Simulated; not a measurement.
# O4Zr2, r2SCAN: a self-consistent calculation at fixed positions

Program: an electronic-structure code (development build), plane waves with its own PAW datasets. The cell is strained, with displaced atoms. It was generated, and needn't be a real material.

## Input

Lengths are in Å, energies in eV and positions fractional. Keys for the starting density, mixing and convergence are left out.

```yaml
crystal:
  lattice:
    - [3.5810083, -0.00846508, 0.02541165]
    - [-0.00846508, 3.583196, -0.07667119]
    - [0.03666264, -0.11061728, 5.19729553]
  atoms:
    - { symbol: O, position: [0.00917861, 0.4742362, 0.03501707] }
    - { symbol: O, position: [0.00115159, 0.52069074, 0.55871648] }
    - { symbol: O, position: [0.49410961, 0.00224991, 0.42725865] }
    - { symbol: O, position: [0.4868933, 0.00704768, 0.94901445] }
    - { symbol: Zr, position: [0.99496128, 0.934065, 0.01373505] }
    - { symbol: Zr, position: [0.48481958, 0.50146839, 0.51532901] }
kpoints:
  mp_grid: { grid: [5, 5, 4], shift: [0.0, 0.5, 0.5] }
magnetization:
  spin_polarized: false
scf:
  occupations: { method: cold, width: 0.1609 }
  lower_state_search: "off"
hamiltonian:
  pseudopotentials: { kind: paw }
  xc: r2scan
basis:
  ecutwfc: 500
```

## Result

- Free energy: -10666.6293 eV per cell, -1777.7716 eV per atom (its zero depends on the PAW datasets)
- Energy extrapolated to zero smearing: -10666.6293 eV per cell
- Valence electrons: 48
- k-points at the start of the run: 50
- Spin: not polarised

Electrons near each atom are the smooth valence density's integral over a sphere (radii in Å: O 0.95, Zr 1.40). The spheres may overlap, only waves up to 11 Å⁻¹ are summed, and the values aren't ionic charges.

| Atom | Electrons |
|---|---|
| O 1 | 6.14 |
| O 2 | 6.08 |
| O 3 | 5.99 |
| O 4 | 6.01 |
| Zr 5 | 12.10 |
| Zr 6 | 11.81 |

Long-wave Fourier components of the smooth valence density, as its integral over the cell times exp(-iG·r), in electrons:

| h k l | d, Å | Re | Im |
|---|---|---|---|
| 0 0 1 | 5.193 | 0.59 | 0.19 |
| 0 1 0 | 3.581 | -0.47 | 2.46 |
| 1 0 0 | 3.581 | 0.07 | -1.37 |
| 0 1 -1 | 3.009 | 11.5 | 3.20 |
| 1 0 1 | 2.967 | 11.7 | 0.46 |
| 1 0 -1 | 2.929 | 11.4 | 0.16 |
| 0 1 1 | 2.891 | 10.8 | -1.32 |
| 0 0 2 | 2.597 | 22.9 | -0.67 |
| 1 -1 0 | 2.537 | -6.96 | -1.63 |
| 1 1 0 | 2.527 | -7.15 | 2.36 |
| 1 -1 1 | 2.317 | -0.33 | -1.06 |
| 1 1 -1 | 2.290 | -0.62 | 0.49 |
| 1 1 1 | 2.254 | -0.84 | 0.53 |
| 1 -1 -1 | 2.245 | -0.72 | -0.99 |

This state isn't known to be the ground state.
